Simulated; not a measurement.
# Cs2, HSE06 with spin-orbit coupling: a self-consistent calculation at fixed positions

Program: an electronic-structure code (development build), plane waves with its own PAW datasets. The cell is a known structure type with other elements put in, then strained and with its atoms displaced. It was generated, and needn't be a real material.

## Input

Lengths are in Å, energies in eV and positions fractional. Keys for the starting density, mixing and convergence are left out.

```yaml
crystal:
  lattice:
    - [4.565047, -2.4e-05, 8.8e-05]
    - [-2.4e-05, 4.564504, -5.9e-05]
    - [8.8e-05, -5.9e-05, 4.564575]
  atoms:
    - { symbol: Cs, position: [0.998196, 0.009375, 0.991637] }
    - { symbol: Cs, position: [0.5153, 0.502338, 0.500634] }
kpoints:
  mp_grid: { grid: [2, 2, 2], shift: [0, 0, 0] }
magnetization:
  noncollinear: true
  spin_orbit: true
scf:
  occupations: { method: gaussian, width: 0.015 }
hamiltonian:
  pseudopotentials: { kind: paw_fr }
  xc: hse06
basis:
  ecutwfc: 420
```

## Result

The hybrid ran on the mesh above. Its free energy and density were then corrected to a 4×4×4 mesh, by adding the change that a PBE run showed between the two meshes.

- Free energy: -11346.2832 eV per cell, -5673.1416 eV per atom (its zero depends on the PAW datasets)
- Valence electrons: 18
- k-points at the start of the run: 8
- Spin: spinor wavefunctions, with every site's spin moment under 0.01 μB

Electrons near each atom are the smooth valence density's integral over a sphere (radii in Å: Cs 1.40). The spheres may overlap, only waves up to 11 Å⁻¹ are summed, and the values aren't ionic charges.

| Atom | Electrons |
|---|---|
| Cs 1 | 6.71 |
| Cs 2 | 6.71 |

Long-wave Fourier components of the smooth valence density, as its integral over the cell times exp(-iG·r), in electrons:

| h k l | d, Å | Re | Im |
|---|---|---|---|
| 1 0 0 | 4.565 | 0.02 | 0.57 |
| 0 0 1 | 4.565 | -0.01 | 0.30 |
| 0 1 0 | 4.564 | -0.01 | -0.23 |
| 1 0 1 | 3.228 | 6.73 | -0.12 |
| 1 -1 0 | 3.228 | 6.73 | -0.04 |
| 1 1 0 | 3.228 | 6.73 | -0.53 |
| 1 0 -1 | 3.228 | 6.74 | -0.45 |
| 0 1 -1 | 3.228 | 6.65 | -0.41 |
| 0 1 1 | 3.228 | 6.71 | -0.08 |
| 1 -1 1 | 2.635 | -0.01 | 0.45 |
| 1 1 1 | 2.635 | 0.01 | 0.25 |
| 1 -1 -1 | 2.635 | 0.01 | 0.20 |
| 2 0 0 | 2.283 | 2.65 | -0.23 |
| 0 0 2 | 2.282 | 2.71 | 0.13 |

This state isn't known to be the ground state.
